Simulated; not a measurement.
# Cd4B2O8, PBE: a self-consistent calculation at fixed positions

Program: an electronic-structure code (development build), plane waves with its own PAW datasets. The cell is a known structure type with other elements put in, at an estimated volume. It was generated, and needn't be a real material.

## Input

Lengths are in Å, energies in eV and positions fractional. Keys for the starting density, mixing and convergence are left out.

```yaml
crystal:
  lattice:
    - [-3.628687, 3.628687, 3.347378]
    - [3.628687, -3.628687, 3.347378]
    - [3.628687, 3.628687, -3.347378]
  atoms:
    - { symbol: Cd, position: [0.375, 0.282, 0.407] }
    - { symbol: Cd, position: [0.718, 0.125, 0.093] }
    - { symbol: Cd, position: [0.875, 0.968, 0.593] }
    - { symbol: Cd, position: [0.032, 0.625, 0.907] }
    - { symbol: B, position: [0.5, 0.5, 0.0] }
    - { symbol: B, position: [0.25, 0.75, 0.5] }
    - { symbol: O, position: [0.6266, 0.4455, 0.7969] }
    - { symbol: O, position: [0.5545, 0.3514, 0.1811] }
    - { symbol: O, position: [0.6486, 0.8297, 0.2031] }
    - { symbol: O, position: [0.1703, 0.3734, 0.8189] }
    - { symbol: O, position: [0.1234, 0.4203, 0.3189] }
    - { symbol: O, position: [0.1955, 0.8766, 0.2969] }
    - { symbol: O, position: [0.1014, 0.8045, 0.6811] }
    - { symbol: O, position: [0.5797, 0.8986, 0.7031] }
kpoints:
  mp_grid: { grid: [4, 4, 4], shift: [0.0, 0.0, 0.0] }
magnetization:
  spin_polarized: false
scf:
  occupations: { method: fermi_dirac, width: 0.011 }
  lower_state_search: "off"
hamiltonian:
  pseudopotentials: { kind: paw }
  xc: pbe
total_charge: -1
basis:
  ecutwfc: 420
```

## Result

- Free energy: -37854.7428 eV per cell, -2703.9102 eV per atom (its zero depends on the PAW datasets)
- Energy extrapolated to zero smearing: -37854.7394 eV per cell
- Valence electrons: 135
- k-points at the start of the run: 13
- Spin: not polarised

Electrons near each atom are the smooth valence density's integral over a sphere (radii in Å: Cd 1.40, B 1.15, O 0.95). The spheres may overlap, only waves up to 11 Å⁻¹ are summed, and the values aren't ionic charges.

| Atom | Electrons |
|---|---|
| Cd 1 | 19.21 |
| Cd 2 | 19.21 |
| Cd 3 | 19.21 |
| Cd 4 | 19.21 |
| B 5 | 3.15 |
| B 6 | 3.15 |
| O 7 | 5.72 |
| O 8 | 5.72 |
| O 9 | 5.72 |
| O 10 | 5.72 |
| O 11 | 5.72 |
| O 12 | 5.72 |
| O 13 | 5.72 |
| O 14 | 5.72 |

Long-wave Fourier components of the smooth valence density, as its integral over the cell times exp(-iG·r), in electrons:

| h k l | d, Å | Re | Im |
|---|---|---|---|
| 0 1 0 | 4.921 | 6.83 | -6.83 |
| 0 1 -1 | 4.921 | 6.83 | 6.83 |
| 1 0 0 | 4.921 | 6.83 | 6.83 |
| 1 0 -1 | 4.921 | 6.83 | -6.83 |
| 1 -1 1 | 3.629 | -34.0 | 0.00 |
| 1 -1 -1 | 3.629 | -34.0 | 0.00 |
| 0 1 1 | 2.921 | -32.9 | -0.03 |
| 0 1 -2 | 2.921 | -0.03 | 32.9 |
| 1 0 1 | 2.921 | -0.03 | 32.9 |
| 1 0 -2 | 2.921 | -32.9 | -0.03 |
| 1 -2 0 | 2.921 | -0.03 | 32.9 |
| 1 -2 1 | 2.921 | -32.9 | -0.03 |
| 2 -1 0 | 2.921 | -32.9 | 0.03 |
| 2 -1 -1 | 2.921 | -0.03 | -32.9 |

This state isn't known to be the ground state.
